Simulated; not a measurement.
# P4Bi2Ge, r2SCAN: a self-consistent calculation at fixed positions

Program: an electronic-structure code (development build), plane waves with its own PAW datasets. The cell is disordered. It was generated, and needn't be a real material.

## Input

Lengths are in Å, energies in eV and positions fractional. Keys for the starting density, mixing and convergence are left out.

```yaml
crystal:
  lattice:
    - [4.24903, 0.071693, -0.603224]
    - [0.106142, 6.584003, -0.365485]
    - [-1.166221, 0.284347, 5.659523]
  atoms:
    - { symbol: P, position: [0.097781, 0.152689, 0.17588] }
    - { symbol: P, position: [0.811618, 0.227832, 0.506626] }
    - { symbol: Bi, position: [0.507173, 0.415535, 0.008005] }
    - { symbol: Bi, position: [0.771905, 0.784689, 0.376452] }
    - { symbol: Ge, position: [0.121388, 0.811417, 0.920451] }
    - { symbol: P, position: [0.28476, 0.460586, 0.475831] }
    - { symbol: P, position: [0.381355, 0.014139, 0.624827] }
kpoints:
  mp_grid: { grid: [5, 3, 4], shift: [0.0, 0.0, 0.0] }
magnetization:
  spin_polarized: false
scf:
  occupations: { method: fermi_dirac }
  lower_state_search: "off"
hamiltonian:
  pseudopotentials: { kind: paw }
  xc: r2scan
basis:
  ecutwfc: 500
```

## Result

- Free energy: -32156.8744 eV per cell, -4593.8392 eV per atom (its zero depends on the PAW datasets)
- Energy extrapolated to zero smearing: -32156.7947 eV per cell
- Valence electrons: 64
- k-points at the start of the run: 31
- Spin: not polarised

Electrons near each atom are the smooth valence density's integral over a sphere (radii in Å: P 1.39, Bi 1.40, Ge 1.40). The spheres may overlap, only waves up to 11 Å⁻¹ are summed, and the values aren't ionic charges.

| Atom | Electrons |
|---|---|
| P 1 | 4.29 |
| P 2 | 4.29 |
| Bi 3 | 12.74 |
| Bi 4 | 12.77 |
| Ge 5 | 12.67 |
| P 6 | 4.29 |
| P 7 | 4.27 |

Long-wave Fourier components of the smooth valence density, as its integral over the cell times exp(-iG·r), in electrons:

| h k l | d, Å | Re | Im |
|---|---|---|---|
| 0 1 0 | 6.590 | -0.52 | 9.21 |
| 0 0 1 | 5.449 | 5.96 | -4.17 |
| 0 1 1 | 4.210 | -5.82 | 1.21 |
| 0 1 -1 | 4.188 | -5.66 | -2.61 |
| 1 0 0 | 4.039 | -0.09 | -0.82 |
| 1 0 -1 | 3.940 | -12.0 | -12.6 |
| 1 1 0 | 3.507 | 9.35 | 9.76 |
| 1 1 -1 | 3.435 | 21.6 | -4.87 |
| 1 -1 0 | 3.384 | 12.1 | -11.4 |
| 1 -1 -1 | 3.330 | -6.18 | -3.81 |
| 0 2 0 | 3.295 | -9.69 | 16.3 |
| 0 2 1 | 2.826 | -0.25 | 11.6 |
| 1 0 1 | 2.822 | 6.79 | -8.95 |
| 0 2 -1 | 2.812 | 2.84 | 6.60 |

This state isn't known to be the ground state.
